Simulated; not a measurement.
# Rb3In6K, PBE: a self-consistent calculation at fixed positions

Program: an electronic-structure code (development build), plane waves with its own PAW datasets. The cell is a crystal's, with a point defect. It was generated, and needn't be a real material.

## Input

Lengths are in Å, energies in eV and positions fractional. Keys for the starting density, mixing and convergence are left out.

```yaml
crystal:
  lattice:
    - [-0.03218, 6.741763, 0.021693]
    - [6.714796, -0.03218, 0.010618]
    - [3.328621, 3.328872, -7.974006]
  atoms:
    - { symbol: Rb, position: [0.239615, 0.775856, 0.497255] }
    - { symbol: In, position: [0.96678, 0.277439, 0.008513] }
    - { symbol: In, position: [0.720455, 0.046578, 0.996091] }
    - { symbol: In, position: [0.017871, 0.696807, 0.003723] }
    - { symbol: In, position: [0.33702, 0.976837, 0.997754] }
    - { symbol: In, position: [0.128567, 0.166573, 0.711038] }
    - { symbol: In, position: [0.811276, 0.860685, 0.308118] }
    - { symbol: Rb, position: [0.414451, 0.385674, 0.238189] }
    - { symbol: Rb, position: [0.626269, 0.583012, 0.769934] }
    - { symbol: K, position: [0.731887, 0.22461, 0.520589] }
kpoints:
  mp_grid: { grid: [3, 3, 3], shift: [0.5, 0.0, 0.0] }
magnetization:
  spin_polarized: false
scf:
  occupations: { method: fermi_dirac }
  lower_state_search: "off"
hamiltonian:
  pseudopotentials: { kind: paw }
  xc: pbe
basis:
  ecutwfc: 420
```

## Result

- Free energy: -44926.4943 eV per cell, -4492.6494 eV per atom (its zero depends on the PAW datasets)
- Energy extrapolated to zero smearing: -44926.4714 eV per cell
- Valence electrons: 114
- k-points at the start of the run: 14
- Spin: not polarised

Electrons near each atom are the smooth valence density's integral over a sphere (radii in Å: Rb 1.40, In 1.40, K 1.40). The spheres may overlap, only waves up to 11 Å⁻¹ are summed, and the values aren't ionic charges.

| Atom | Electrons |
|---|---|
| Rb 1 | 7.46 |
| In 2 | 11.72 |
| In 3 | 11.79 |
| In 4 | 11.46 |
| In 5 | 11.50 |
| In 6 | 11.45 |
| In 7 | 11.43 |
| Rb 8 | 7.46 |
| Rb 9 | 7.46 |
| K 10 | 7.83 |

Long-wave Fourier components of the smooth valence density, as its integral over the cell times exp(-iG·r), in electrons:

| h k l | d, Å | Re | Im |
|---|---|---|---|
| 0 0 1 | 7.990 | 26.3 | 0.83 |
| 1 0 0 | 6.226 | 14.8 | 6.54 |
| 0 1 0 | 6.197 | 19.9 | -4.66 |
| 1 0 1 | 6.197 | 18.0 | 4.49 |
| 0 1 1 | 6.183 | 18.9 | -3.68 |
| 1 -1 0 | 4.780 | -0.35 | 3.15 |
| 1 1 1 | 4.735 | 14.4 | 0.26 |
| 1 0 -1 | 4.193 | 1.50 | -2.59 |
| 0 1 -1 | 4.180 | -1.51 | -0.69 |
| 0 1 2 | 4.167 | 3.52 | 2.74 |
| 1 0 2 | 4.166 | 2.93 | -1.49 |
| 1 -1 -1 | 4.106 | -12.0 | 0.68 |
| 1 -1 1 | 4.098 | -9.73 | 0.18 |
| 1 1 0 | 4.085 | 3.13 | 0.78 |

This state isn't known to be the ground state.
